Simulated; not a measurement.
# Zn5Y, a composed functional: a self-consistent calculation at fixed positions

Program: an electronic-structure code (development build), plane waves with its own PAW datasets. The cell is strained, with displaced atoms. It was generated, and needn't be a real material.

## Input

Lengths are in Å, energies in eV and positions fractional. Keys for the starting density, mixing and convergence are left out.

```yaml
crystal:
  lattice:
    - [2.673234, 4.55956, -0.023544]
    - [-2.63207, 4.535794, 0.077697]
    - [-0.085562, 0.026423, 4.362206]
  atoms:
    - { symbol: Zn, position: [0.561695, 0.487099, 0.549015] }
    - { symbol: Zn, position: [0.554855, 0.93417, 0.471643] }
    - { symbol: Zn, position: [0.922083, 0.481406, 0.473114] }
    - { symbol: Zn, position: [0.266703, 0.343597, 0.914643] }
    - { symbol: Zn, position: [0.721607, 0.660013, 0.035252] }
    - { symbol: "Y", position: [0.005332, 0.929774, 0.969881] }
kpoints:
  mp_grid: { grid: [2, 2, 3], shift: [0, 0, 0] }
magnetization:
  spin_polarized: false
scf:
  occupations: { method: cold, width: 0.2601 }
hamiltonian:
  pseudopotentials: { kind: paw }
  xc:
    exchange: pbe
    correlation: pbe
    exx: { coeff: 0.144, omega: 0.296 }
basis:
  ecutwfc: 420
```

## Result

The hybrid ran on the mesh above. Its free energy and density were then corrected to a 4×4×4 mesh, by adding the change that a PBE run showed between the two meshes.

- Free energy: -20442.3247 eV per cell, -3407.0541 eV per atom (its zero depends on the PAW datasets)
- Valence electrons: 71
- k-points at the start of the run: 8
- Spin: not polarised

Electrons near each atom are the smooth valence density's integral over a sphere (radii in Å: Zn 1.40, Y 1.40). The spheres may overlap, only waves up to 11 Å⁻¹ are summed, and the values aren't ionic charges.

| Atom | Electrons |
|---|---|
| Zn 1 | 11.85 |
| Zn 2 | 11.57 |
| Zn 3 | 12.20 |
| Zn 4 | 11.37 |
| Zn 5 | 11.82 |
| Y 6 | 8.88 |

Long-wave Fourier components of the smooth valence density, as its integral over the cell times exp(-iG·r), in electrons:

| h k l | d, Å | Re | Im |
|---|---|---|---|
| 1 0 0 | 4.599 | -5.20 | 11.7 |
| 0 1 0 | 4.562 | -15.0 | 5.46 |
| 1 1 0 | 4.547 | -17.0 | -6.84 |
| 0 0 1 | 4.359 | -3.65 | 3.87 |
| 0 1 1 | 3.216 | 10.8 | -1.55 |
| 1 0 -1 | 3.208 | 4.77 | -8.07 |
| 1 1 1 | 3.166 | -4.12 | 13.5 |
| 1 1 -1 | 3.128 | 5.24 | 4.98 |
| 1 0 1 | 3.122 | 17.7 | -10.7 |
| 0 1 -1 | 3.091 | -0.52 | 4.53 |
| 1 -1 0 | 2.651 | 12.2 | -2.33 |
| 2 1 0 | 2.642 | 13.9 | -1.73 |
| 1 2 0 | 2.621 | 9.14 | 6.65 |
| 1 -1 -1 | 2.305 | 21.1 | -6.88 |

This state isn't known to be the ground state.
